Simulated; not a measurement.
# F4K4Rb5, r2SCAN: a self-consistent calculation at fixed positions

Program: an electronic-structure code (development build), plane waves with its own PAW datasets. The system is an isolated atom, molecule or cluster in a periodic box.

## Input

Lengths are in Å, energies in eV and positions fractional. Keys for the starting density, mixing and convergence are left out.

```yaml
crystal:
  lattice:
    - [18.294697, 0.0, 0.0]
    - [0.0, 18.144559, 0.0]
    - [0.0, 0.0, 19.118565]
  atoms:
    - { symbol: F, position: [0.492716797, 0.484514061, 0.560334682] }
    - { symbol: K, position: [0.510083456, 0.389234787, 0.649786019] }
    - { symbol: Rb, position: [0.49261158, 0.369678949, 0.449406347] }
    - { symbol: Rb, position: [0.520846486, 0.59515757, 0.699668829] }
    - { symbol: Rb, position: [0.335098463, 0.486618847, 0.590528036] }
    - { symbol: F, position: [0.610318697, 0.461738124, 0.700169177] }
    - { symbol: K, position: [0.313333147, 0.468198372, 0.389699846] }
    - { symbol: Rb, position: [0.676096012, 0.477565772, 0.559377507] }
    - { symbol: F, position: [0.41540743, 0.539506803, 0.439512921] }
    - { symbol: Rb, position: [0.480825341, 0.558002952, 0.299830823] }
    - { symbol: F, position: [0.41041113, 0.31592584, 0.600073064] }
    - { symbol: K, position: [0.658795862, 0.460454068, 0.360239728] }
    - { symbol: K, position: [0.686666853, 0.68407416, 0.608903289] }
kpoints:
  mp_grid: { grid: [1, 1, 1], shift: [0.0, 0.0, 0.0] }
magnetization:
  spin_polarized: true
scf:
  occupations: { method: fermi_dirac, width: 0.0171 }
hamiltonian:
  pseudopotentials: { kind: paw }
  xc: r2scan
basis:
  ecutwfc: 500
```

## Result

- Free energy: -25802.3893 eV per cell, -1984.7992 eV per atom (its zero depends on the PAW datasets)
- Energy extrapolated to zero smearing: -25802.3893 eV per cell
- Valence electrons: 109
- k-points at the start of the run: 1
- Spin: collinear
- Total spin moment of the cell: about -1.0 μB

Electrons near each atom are the smooth valence density's integral over a sphere (radii in Å: F 0.96, K 1.40, Rb 1.40). The spheres may overlap, only waves up to 11 Å⁻¹ are summed, and the values aren't ionic charges. The spin moments are the program's own, from other spheres that don't overlap.

| Atom | Electrons | Spin moment, μB |
|---|---|---|
| F 1 | 6.68 | 0.00 |
| K 2 | 7.90 | 0.00 |
| Rb 3 | 7.43 | -0.01 |
| Rb 4 | 7.44 | -0.02 |
| Rb 5 | 7.43 | -0.01 |
| F 6 | 6.68 | 0.00 |
| K 7 | 7.84 | -0.02 |
| Rb 8 | 7.44 | 0.00 |
| F 9 | 6.67 | 0.00 |
| Rb 10 | 7.44 | 0.01 |
| F 11 | 6.67 | 0.00 |
| K 12 | 7.81 | -0.02 |
| K 13 | 7.80 | 0.04 |

Long-wave Fourier components of the smooth valence density, as its integral over the cell times exp(-iG·r), in electrons:

| h k l | d, Å | Re | Im |
|---|---|---|---|
| 0 0 1 | 19.119 | -74.5 | 16.4 |
| 1 0 0 | 18.295 | -79.2 | 4.85 |
| 0 1 0 | 18.145 | -89.3 | -9.07 |
| 1 0 1 | 13.218 | 43.1 | -13.7 |
| 1 0 -1 | 13.218 | 61.6 | 13.3 |
| 0 1 1 | 13.161 | 60.9 | 0.86 |
| 0 1 -1 | 13.161 | 60.3 | 18.5 |
| 1 1 0 | 12.883 | 56.4 | 7.58 |
| 1 -1 0 | 12.883 | 73.3 | -11.8 |
| 1 1 1 | 10.684 | -31.5 | -10.1 |
| 1 1 -1 | 10.684 | -39.2 | -13.4 |
| 1 -1 1 | 10.684 | -39.0 | 23.8 |
| 1 -1 -1 | 10.684 | -59.9 | -6.35 |
| 0 0 2 | 9.559 | 8.71 | -18.6 |

This state isn't known to be the ground state.
